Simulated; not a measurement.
# Sm4As4P, r2SCAN: a self-consistent calculation at fixed positions

Program: an electronic-structure code (development build), plane waves with its own PAW datasets. The cell is a crystal's, with a point defect. It was generated, and needn't be a real material.

## Input

Lengths are in Å, energies in eV and positions fractional. Keys for the starting density, mixing and convergence are left out.

```yaml
crystal:
  lattice:
    - [-2.80888, 6.213894, 3.157978]
    - [3.085281, -2.848287, 6.075039]
    - [3.018291, 3.125581, 0.172142]
  atoms:
    - { symbol: Sm, position: [0.001735, 0.993739, 0.02444] }
    - { symbol: Sm, position: [0.017917, 0.5044, 0.525859] }
    - { symbol: Sm, position: [0.499396, 0.745641, 0.749028] }
    - { symbol: Sm, position: [0.506151, 0.245957, 0.231792] }
    - { symbol: As, position: [0.27306, 0.389084, 0.843071] }
    - { symbol: As, position: [0.253731, 0.861552, 0.374164] }
    - { symbol: As, position: [0.736482, 0.12327, 0.628081] }
    - { symbol: As, position: [0.743099, 0.617631, 0.11969] }
    - { symbol: P, position: [0.175849, 0.755758, 0.079542] }
kpoints:
  mp_grid: { grid: [3, 3, 5], shift: [0.0, 0.0, 0.5] }
magnetization:
  spin_polarized: false
scf:
  occupations: { method: fermi_dirac }
  lower_state_search: standard
hamiltonian:
  pseudopotentials: { kind: paw }
  xc: r2scan
total_charge: 1
basis:
  ecutwfc: 500
```

## Result

- Free energy: -53247.9462 eV per cell, -5916.4385 eV per atom (its zero depends on the PAW datasets)
- Energy extrapolated to zero smearing: -53247.6719 eV per cell
- Valence electrons: 128
- k-points at the start of the run: 23
- Spin: not polarised

Electrons near each atom are the smooth valence density's integral over a sphere (radii in Å: Sm 1.40, As 1.40, P 1.39). The spheres may overlap, only waves up to 11 Å⁻¹ are summed, and the values aren't ionic charges.

| Atom | Electrons |
|---|---|
| Sm 1 | 13.75 |
| Sm 2 | 13.71 |
| Sm 3 | 13.81 |
| Sm 4 | 13.59 |
| As 5 | 14.11 |
| As 6 | 14.95 |
| As 7 | 14.11 |
| As 8 | 14.07 |
| P 9 | 6.43 |

Long-wave Fourier components of the smooth valence density, as its integral over the cell times exp(-iG·r), in electrons:

| h k l | d, Å | Re | Im |
|---|---|---|---|
| 0 1 0 | 7.288 | -1.99 | 6.48 |
| 1 0 0 | 6.950 | -2.33 | -4.69 |
| 1 -1 0 | 5.472 | -4.83 | -1.44 |
| 1 1 0 | 4.679 | 6.45 | 5.94 |
| 1 0 1 | 4.226 | -0.01 | -1.31 |
| 0 0 1 | 4.051 | 2.49 | 0.74 |
| 0 1 1 | 3.698 | 2.76 | -2.46 |
| 1 1 1 | 3.668 | -2.43 | -5.78 |
| 0 2 0 | 3.644 | -1.21 | -0.92 |
| 1 -1 1 | 3.644 | -2.62 | -5.12 |
| 2 0 0 | 3.475 | -6.07 | -4.19 |
| 1 -2 0 | 3.456 | -6.17 | 0.84 |
| 0 1 -1 | 3.402 | -5.93 | 6.41 |
| 2 -1 0 | 3.345 | -0.46 | 1.15 |

This state isn't known to be the ground state.
